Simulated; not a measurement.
# Mn6P6Zr, r2SCAN: a self-consistent calculation at fixed positions

Program: an electronic-structure code (development build), plane waves with its own PAW datasets. The cell is a known structure type with other elements put in, then strained and with its atoms displaced. It was generated, and needn't be a real material.

## Input

Lengths are in Å, energies in eV and positions fractional. Keys for the starting density, mixing and convergence are left out.

```yaml
crystal:
  lattice:
    - [2.574827, 4.321866, 0.166586]
    - [-2.54019, 4.301868, 0.020792]
    - [0.229777, 0.170501, 8.032073]
  atoms:
    - { symbol: Mn, position: [0.53013, 0.482952, 0.260418] }
    - { symbol: Mn, position: [0.423141, 0.047773, 0.253914] }
    - { symbol: Mn, position: [0.000692, 0.460191, 0.254204] }
    - { symbol: Mn, position: [0.012086, 0.433923, 0.716612] }
    - { symbol: Mn, position: [0.542803, 0.004399, 0.749907] }
    - { symbol: Mn, position: [0.489327, 0.509469, 0.772888] }
    - { symbol: P, position: [0.316549, 0.387881, 0.508711] }
    - { symbol: P, position: [0.709555, 0.650607, 0.488411] }
    - { symbol: Zr, position: [0.99179, 0.029612, 0.476861] }
    - { symbol: P, position: [0.061107, 0.007079, 0.183472] }
    - { symbol: P, position: [0.968826, 0.069726, 0.827299] }
    - { symbol: P, position: [0.338061, 0.353568, 0.00776] }
    - { symbol: P, position: [0.664999, 0.62213, 0.991668] }
kpoints:
  mp_grid: { grid: [4, 4, 3], shift: [0.5, 0.5, 0.5] }
magnetization:
  spin_polarized: false
scf:
  occupations: { method: fermi_dirac }
  lower_state_search: "off"
hamiltonian:
  pseudopotentials: { kind: paw }
  xc: r2scan
basis:
  ecutwfc: 500
```

## Result

- Free energy: -32172.5255 eV per cell, -2474.8097 eV per atom (its zero depends on the PAW datasets)
- Energy extrapolated to zero smearing: -32172.2724 eV per cell
- Valence electrons: 132
- k-points at the start of the run: 24
- Spin: not polarised

Electrons near each atom are the smooth valence density's integral over a sphere (radii in Å: Mn 1.40, P 1.39, Zr 1.40). The spheres may overlap, only waves up to 11 Å⁻¹ are summed, and the values aren't ionic charges.

| Atom | Electrons |
|---|---|
| Mn 1 | 15.10 |
| Mn 2 | 15.36 |
| Mn 3 | 15.47 |
| Mn 4 | 15.38 |
| Mn 5 | 14.75 |
| Mn 6 | 15.15 |
| P 7 | 5.04 |
| P 8 | 4.97 |
| Zr 9 | 10.21 |
| P 10 | 5.20 |
| P 11 | 4.79 |
| P 12 | 4.72 |
| P 13 | 4.69 |

Long-wave Fourier components of the smooth valence density, as its integral over the cell times exp(-iG·r), in electrons:

| h k l | d, Å | Re | Im |
|---|---|---|---|
| 0 0 1 | 8.017 | -9.35 | -2.14 |
| 1 0 0 | 4.406 | -13.7 | -1.95 |
| 0 1 0 | 4.383 | -18.1 | -15.7 |
| 1 1 0 | 4.309 | -13.7 | -9.42 |
| 0 0 2 | 4.008 | -55.7 | 3.94 |
| 1 0 1 | 3.982 | -16.2 | -3.08 |
| 0 1 -1 | 3.890 | -0.99 | 1.54 |
| 1 1 1 | 3.865 | -6.84 | 0.59 |
| 0 1 1 | 3.803 | -6.28 | 1.55 |
| 1 0 -1 | 3.751 | -3.55 | 1.74 |
| 1 1 -1 | 3.730 | 5.96 | 0.90 |
| 1 0 2 | 3.075 | 18.5 | -4.32 |
| 1 1 2 | 2.999 | 19.5 | 15.0 |
| 0 1 -2 | 2.999 | 18.8 | 8.92 |

This state isn't known to be the ground state.
